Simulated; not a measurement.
# ScTl, a composed functional: a self-consistent calculation at fixed positions

Program: an electronic-structure code (development build), plane waves with its own PAW datasets. The cell is a known structure type with other elements put in, at an estimated volume. It was generated, and needn't be a real material.

## Input

Lengths are in Å, energies in eV and positions fractional. Keys for the starting density, mixing and convergence are left out.

```yaml
crystal:
  lattice:
    - [0.0, 2.969189, 2.969189]
    - [2.969189, 0.0, 2.969189]
    - [2.969189, 2.969189, 0.0]
  atoms:
    - { symbol: Sc, position: [0.5, 0.5, 0.5] }
    - { symbol: Tl, position: [0.0, 0.0, 0.0] }
kpoints:
  mp_grid: { grid: [5, 5, 5], shift: [0.0, 0.0, 0.0] }
magnetization:
  spin_polarized: false
scf:
  occupations: { method: fermi_dirac, width: 0.0101 }
  lower_state_search: "off"
hamiltonian:
  pseudopotentials: { kind: paw }
  xc: { exchange: { slater: 0.74, rpbe: 0.26 }, correlation: pbesol }
basis:
  ecutwfc: 420
```

## Result

- Free energy: -13262.7433 eV per cell, -6631.3717 eV per atom (its zero depends on the PAW datasets)
- Energy extrapolated to zero smearing: -13262.7418 eV per cell
- Valence electrons: 24
- k-points at the start of the run: 10
- Spin: not polarised

Electrons near each atom are the smooth valence density's integral over a sphere (radii in Å: Sc 1.40, Tl 1.40). The spheres may overlap, only waves up to 11 Å⁻¹ are summed, and the values aren't ionic charges.

| Atom | Electrons |
|---|---|
| Sc 1 | 9.41 |
| Tl 2 | 11.45 |

Long-wave Fourier components of the smooth valence density, as its integral over the cell times exp(-iG·r), in electrons:

| h k l | d, Å | Re | Im |
|---|---|---|---|
| 0 0 1 | 3.429 | 0.93 | 0.00 |
| 0 1 0 | 3.429 | 0.93 | 0.00 |
| 1 0 0 | 3.429 | 0.93 | 0.00 |
| 1 1 1 | 3.429 | 0.93 | 0.00 |
| 0 1 1 | 2.969 | 12.9 | 0.00 |
| 1 0 1 | 2.969 | 12.9 | 0.00 |
| 1 1 0 | 2.969 | 12.9 | 0.00 |
| 0 1 -1 | 2.099 | 8.49 | 0.00 |
| 1 0 -1 | 2.099 | 8.49 | 0.00 |
| 1 1 2 | 2.099 | 8.49 | 0.00 |
| 1 2 1 | 2.099 | 8.49 | 0.00 |
| 1 -1 0 | 2.099 | 8.49 | 0.00 |
| 2 1 1 | 2.099 | 8.49 | 0.00 |
| 0 1 2 | 1.790 | -0.51 | 0.00 |

This state isn't known to be the ground state.
